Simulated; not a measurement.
# Pt3Se4K2, r2SCAN with spin-orbit coupling: a self-consistent calculation at fixed positions

Program: an electronic-structure code (development build), plane waves with its own PAW datasets. The cell is a known structure type with other elements put in, at an estimated volume. It was generated, and needn't be a real material.

## Input

Lengths are in Å, energies in eV and positions fractional. Keys for the starting density, mixing and convergence are left out.

```yaml
crystal:
  lattice:
    - [-5.529063, 0.0, 3.253289]
    - [5.529063, 0.0, 3.253289]
    - [0.0, 6.924057, 3.253289]
  atoms:
    - { symbol: Pt, position: [0.0, 0.0, 0.0] }
    - { symbol: Se, position: [0.719, 0.049, 0.232] }
    - { symbol: Se, position: [0.281, 0.951, 0.768] }
    - { symbol: Se, position: [0.951, 0.281, 0.768] }
    - { symbol: Se, position: [0.049, 0.719, 0.232] }
    - { symbol: Pt, position: [0.0, 0.5, 0.0] }
    - { symbol: Pt, position: [0.5, 0.0, 0.0] }
    - { symbol: K, position: [0.658, 0.658, 0.684] }
    - { symbol: K, position: [0.342, 0.342, 0.316] }
kpoints:
  mp_grid: { grid: [4, 4, 3], shift: [0.0, 0.0, 0.0] }
magnetization:
  noncollinear: true
  spin_orbit: true
scf:
  occupations: { method: fermi_dirac }
hamiltonian:
  pseudopotentials: { kind: paw_fr }
  xc: r2scan
basis:
  ecutwfc: 500
```

## Result

- Free energy: -62525.6328 eV per cell, -6947.2925 eV per atom (its zero depends on the PAW datasets)
- Energy extrapolated to zero smearing: -62525.6322 eV per cell
- Valence electrons: 136
- k-points at the start of the run: 17
- Spin: spinor wavefunctions, with every site's spin moment under 0.01 μB

Electrons near each atom are the smooth valence density's integral over a sphere (radii in Å: Pt 1.40, Se 1.40, K 1.40). The spheres may overlap, only waves up to 11 Å⁻¹ are summed, and the values aren't ionic charges.

| Atom | Electrons |
|---|---|
| Pt 1 | 17.19 |
| Se 2 | 15.27 |
| Se 3 | 15.27 |
| Se 4 | 15.27 |
| Se 5 | 15.27 |
| Pt 6 | 17.09 |
| Pt 7 | 17.09 |
| K 8 | 7.80 |
| K 9 | 7.80 |

Long-wave Fourier components of the smooth valence density, as the integral over the cell of the density times exp(-iG·r), in electrons:

| h k l | d, Å | Re | Im |
|---|---|---|---|
| 0 0 1 | 6.924 | 49.3 | 0.00 |
| 1 -1 0 | 5.529 | -28.2 | 0.00 |
| 0 1 0 | 5.198 | 28.4 | 0.00 |
| 0 1 1 | 5.198 | 28.4 | 0.00 |
| 1 0 0 | 5.198 | 28.4 | 0.00 |
| 1 0 1 | 5.198 | 28.4 | 0.00 |
| 1 -1 1 | 4.321 | -21.8 | 0.00 |
| 1 -1 -1 | 4.321 | -21.8 | 0.00 |
| 0 1 2 | 3.564 | 9.55 | 0.00 |
| 0 1 -1 | 3.564 | 9.55 | 0.00 |
| 1 0 2 | 3.564 | 9.55 | 0.00 |
| 1 0 -1 | 3.564 | 9.55 | 0.00 |
| 0 0 2 | 3.462 | -17.0 | 0.00 |
| 1 1 1 | 3.253 | 44.7 | 0.00 |

This state isn't known to be the ground state.
